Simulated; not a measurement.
# Ir6Hf2Cl8, r2SCAN: a self-consistent calculation at fixed positions

Program: an electronic-structure code (development build), plane waves with its own PAW datasets. The cell is a known structure type with other elements put in, then strained and with its atoms displaced. It was generated, and needn't be a real material.

## Input

Lengths are in Å, energies in eV and positions fractional. Keys for the starting density, mixing and convergence are left out.

```yaml
crystal:
  lattice:
    - [9.524879, 0.015181, 0.000645]
    - [-4.749293, 8.265122, 0.060888]
    - [0.000298, 0.032652, 4.391698]
  atoms:
    - { symbol: Ir, position: [0.05442, 0.32369, 0.137386] }
    - { symbol: Ir, position: [0.737455, 0.079131, 0.672015] }
    - { symbol: Ir, position: [0.694875, 0.767664, 0.257634] }
    - { symbol: Ir, position: [0.907189, 0.679777, 0.6803] }
    - { symbol: Ir, position: [0.240091, 0.943587, 0.301291] }
    - { symbol: Ir, position: [0.319379, 0.230064, 0.779017] }
    - { symbol: Hf, position: [0.32446, 0.671853, 0.688574] }
    - { symbol: Hf, position: [0.67393, 0.321336, 0.222484] }
    - { symbol: Cl, position: [0.997477, 0.998461, 0.057359] }
    - { symbol: Cl, position: [0.005755, 0.05079, 0.492877] }
    - { symbol: Cl, position: [0.390971, 0.469391, 0.261478] }
    - { symbol: Cl, position: [0.99973, 0.377179, 0.740035] }
    - { symbol: Cl, position: [0.57682, 0.00279, 0.294087] }
    - { symbol: Cl, position: [0.603909, 0.557888, 0.76238] }
    - { symbol: Cl, position: [0.034632, 0.588368, 0.235359] }
    - { symbol: Cl, position: [0.427426, 0.023454, 0.670222] }
kpoints:
  mp_grid: { grid: [2, 2, 4], shift: [0.5, 0.5, 0.5] }
magnetization:
  spin_polarized: false
scf:
  occupations: { method: gaussian, width: 0.1552 }
  lower_state_search: "off"
hamiltonian:
  pseudopotentials: { kind: paw }
  xc: r2scan
basis:
  ecutwfc: 500
```

## Result

- Free energy: -111800.9026 eV per cell, -6987.5564 eV per atom (its zero depends on the PAW datasets)
- Energy extrapolated to zero smearing: -111800.7797 eV per cell
- Valence electrons: 210
- k-points at the start of the run: 8
- Spin: not polarised

Electrons near each atom are the smooth valence density's integral over a sphere (radii in Å: Ir 1.40, Hf 1.40, Cl 1.28). The spheres may overlap, only waves up to 11 Å⁻¹ are summed, and the values aren't ionic charges.

| Atom | Electrons |
|---|---|
| Ir 1 | 16.19 |
| Ir 2 | 15.86 |
| Ir 3 | 15.47 |
| Ir 4 | 15.49 |
| Ir 5 | 15.67 |
| Ir 6 | 15.47 |
| Hf 7 | 23.39 |
| Hf 8 | 23.39 |
| Cl 9 | 6.40 |
| Cl 10 | 6.43 |
| Cl 11 | 6.16 |
| Cl 12 | 6.79 |
| Cl 13 | 6.54 |
| Cl 14 | 6.18 |
| Cl 15 | 6.16 |
| Cl 16 | 6.42 |

Long-wave Fourier components of the smooth valence density, as its integral over the cell times exp(-iG·r), in electrons:

| h k l | d, Å | Re | Im |
|---|---|---|---|
| 0 1 0 | 8.272 | -0.47 | -5.34 |
| 1 0 0 | 8.266 | -2.38 | 2.33 |
| 1 -1 0 | 8.243 | -11.1 | 1.70 |
| 1 1 0 | 4.779 | 5.27 | -1.37 |
| 1 -2 0 | 4.766 | 7.89 | -11.9 |
| 2 -1 0 | 4.762 | 10.7 | 3.51 |
| 0 0 1 | 4.391 | -13.8 | -2.75 |
| 0 2 0 | 4.136 | -19.7 | -8.60 |
| 2 0 0 | 4.133 | -25.6 | -0.73 |
| 2 -2 0 | 4.122 | -15.5 | -9.38 |
| 0 1 1 | 3.903 | -26.6 | -24.0 |
| 1 0 1 | 3.890 | 28.7 | -2.17 |
| 1 -1 -1 | 3.888 | 24.3 | -0.21 |
| 1 0 -1 | 3.866 | -14.3 | 3.29 |

This state isn't known to be the ground state.
